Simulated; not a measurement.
# Mn3Rh3P3, r2SCAN with spin-orbit coupling: a self-consistent calculation at fixed positions

Program: an electronic-structure code (development build), plane waves with its own PAW datasets. The cell is a known structure type with other elements put in, then strained and with its atoms displaced. It was generated, and needn't be a real material.

## Input

Lengths are in Å, energies in eV and positions fractional. Keys for the starting density, mixing and convergence are left out.

```yaml
crystal:
  lattice:
    - [6.446546, 0.177878, 0.034699]
    - [-3.069226, 5.032305, -0.042711]
    - [0.019882, -0.01678, 3.537055]
  atoms:
    - { symbol: Mn, position: [0.563376, 0.945671, 0.467754] }
    - { symbol: Mn, position: [0.408401, 0.406908, 0.50337] }
    - { symbol: Mn, position: [0.007609, 0.567758, 0.517478] }
    - { symbol: Rh, position: [0.236888, 0.004912, 0.965354] }
    - { symbol: Rh, position: [0.718733, 0.709473, 0.96375] }
    - { symbol: Rh, position: [0.973786, 0.274234, 0.965316] }
    - { symbol: P, position: [0.031745, 0.019755, 0.449846] }
    - { symbol: P, position: [0.315296, 0.680612, 0.026197] }
    - { symbol: P, position: [0.653446, 0.351441, 0.986153] }
kpoints:
  mp_grid: { grid: [3, 4, 5], shift: [0.0, 0.5, 0.5] }
magnetization:
  noncollinear: true
  spin_orbit: true
scf:
  occupations: { method: gaussian, width: 0.0281 }
hamiltonian:
  pseudopotentials: { kind: paw_fr }
  xc: r2scan
basis:
  ecutwfc: 500
```

## Result

- Free energy: -33209.6660 eV per cell, -3689.9629 eV per atom (its zero depends on the PAW datasets)
- Energy extrapolated to zero smearing: -33209.6631 eV per cell
- Valence electrons: 111
- k-points at the start of the run: 30
- Spin: spinor wavefunctions, with every site's spin moment under 0.01 μB

Electrons near each atom are the smooth valence density's integral over a sphere (radii in Å: Mn 1.40, Rh 1.40, P 1.39). The spheres may overlap, only waves up to 11 Å⁻¹ are summed, and the values aren't ionic charges.

| Atom | Electrons |
|---|---|
| Mn 1 | 14.57 |
| Mn 2 | 14.74 |
| Mn 3 | 14.79 |
| Rh 4 | 16.94 |
| Rh 5 | 16.91 |
| Rh 6 | 16.79 |
| P 7 | 5.35 |
| P 8 | 5.36 |
| P 9 | 5.84 |

Long-wave Fourier components of the smooth valence density, as its integral over the cell times exp(-iG·r), in electrons:

| h k l | d, Å | Re | Im |
|---|---|---|---|
| 1 0 0 | 5.596 | 2.70 | -1.63 |
| 1 -1 0 | 5.312 | 2.87 | 1.42 |
| 0 1 0 | 5.115 | -2.07 | 1.78 |
| 0 0 1 | 3.537 | 3.91 | 6.23 |
| 2 -1 0 | 3.219 | -27.1 | 0.53 |
| 1 1 0 | 3.088 | -19.5 | -12.4 |
| 1 0 1 | 2.996 | 13.6 | 8.36 |
| 1 0 -1 | 2.984 | 13.6 | -0.48 |
| 1 -1 1 | 2.964 | 14.0 | -2.03 |
| 1 -2 0 | 2.944 | -12.5 | -1.85 |
| 1 -1 -1 | 2.924 | 9.16 | -6.50 |
| 0 1 -1 | 2.923 | 10.5 | 0.25 |
| 0 1 1 | 2.895 | 11.8 | -4.47 |
| 2 0 0 | 2.798 | 11.1 | -2.20 |

A later search on this cell and these settings reached a lower state, so the state above isn't the ground state.
